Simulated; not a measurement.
# Rb2TeAu2, r2SCAN: a self-consistent calculation at fixed positions

Program: an electronic-structure code (development build), plane waves with its own PAW datasets. The cell is a crystal's, with a point defect. It was generated, and needn't be a real material.

## Input

Lengths are in Å, energies in eV and positions fractional. Keys for the starting density, mixing and convergence are left out.

```yaml
crystal:
  lattice:
    - [4.599379, 0.029621, -0.025482]
    - [-2.274037, 3.885076, -0.041866]
    - [-0.056484, -0.139766, 10.067727]
  atoms:
    - { symbol: Rb, position: [0.004306, 0.982055, 0.014789] }
    - { symbol: Rb, position: [0.0205, 0.024577, 0.503824] }
    - { symbol: Te, position: [0.684868, 0.367271, 0.244501] }
    - { symbol: Au, position: [0.371335, 0.704335, 0.242348] }
    - { symbol: Au, position: [0.661442, 0.355673, 0.751261] }
kpoints:
  mp_grid: { grid: [5, 5, 2], shift: [0.0, 0.0, 0.5] }
magnetization:
  spin_polarized: false
scf:
  occupations: { method: fermi_dirac }
  lower_state_search: "off"
hamiltonian:
  pseudopotentials: { kind: paw }
  xc: r2scan
basis:
  ecutwfc: 500
```

## Result

- Free energy: -39880.0299 eV per cell, -7976.0060 eV per atom (its zero depends on the PAW datasets)
- Energy extrapolated to zero smearing: -39880.0260 eV per cell
- Valence electrons: 72
- k-points at the start of the run: 25
- Spin: not polarised

Electrons near each atom are the smooth valence density's integral over a sphere (radii in Å: Rb 1.40, Te 1.40, Au 1.40). The spheres may overlap, only waves up to 11 Å⁻¹ are summed, and the values aren't ionic charges.

| Atom | Electrons |
|---|---|
| Rb 1 | 7.48 |
| Rb 2 | 7.46 |
| Te 3 | 14.31 |
| Au 4 | 18.02 |
| Au 5 | 17.77 |

Long-wave Fourier components of the smooth valence density, as its integral over the cell times exp(-iG·r), in electrons:

| h k l | d, Å | Re | Im |
|---|---|---|---|
| 0 0 1 | 10.064 | 1.52 | -15.5 |
| 0 0 2 | 5.032 | -32.0 | -3.68 |
| 1 0 0 | 3.983 | -11.0 | 11.7 |
| 1 -1 0 | 3.939 | -5.76 | -12.3 |
| 0 1 0 | 3.898 | -9.63 | -6.40 |
| 1 0 -1 | 3.734 | 10.9 | -5.73 |
| 1 0 1 | 3.674 | -12.1 | 6.64 |
| 1 -1 1 | 3.674 | 14.1 | 5.51 |
| 0 1 -1 | 3.670 | -16.3 | -0.74 |
| 1 -1 -1 | 3.662 | -15.2 | -6.94 |
| 0 1 1 | 3.602 | 15.2 | 3.98 |
| 0 0 3 | 3.355 | -3.37 | 8.82 |
| 1 0 -2 | 3.160 | 28.1 | -11.2 |
| 0 1 -2 | 3.124 | 25.3 | 5.27 |

This state isn't known to be the ground state.
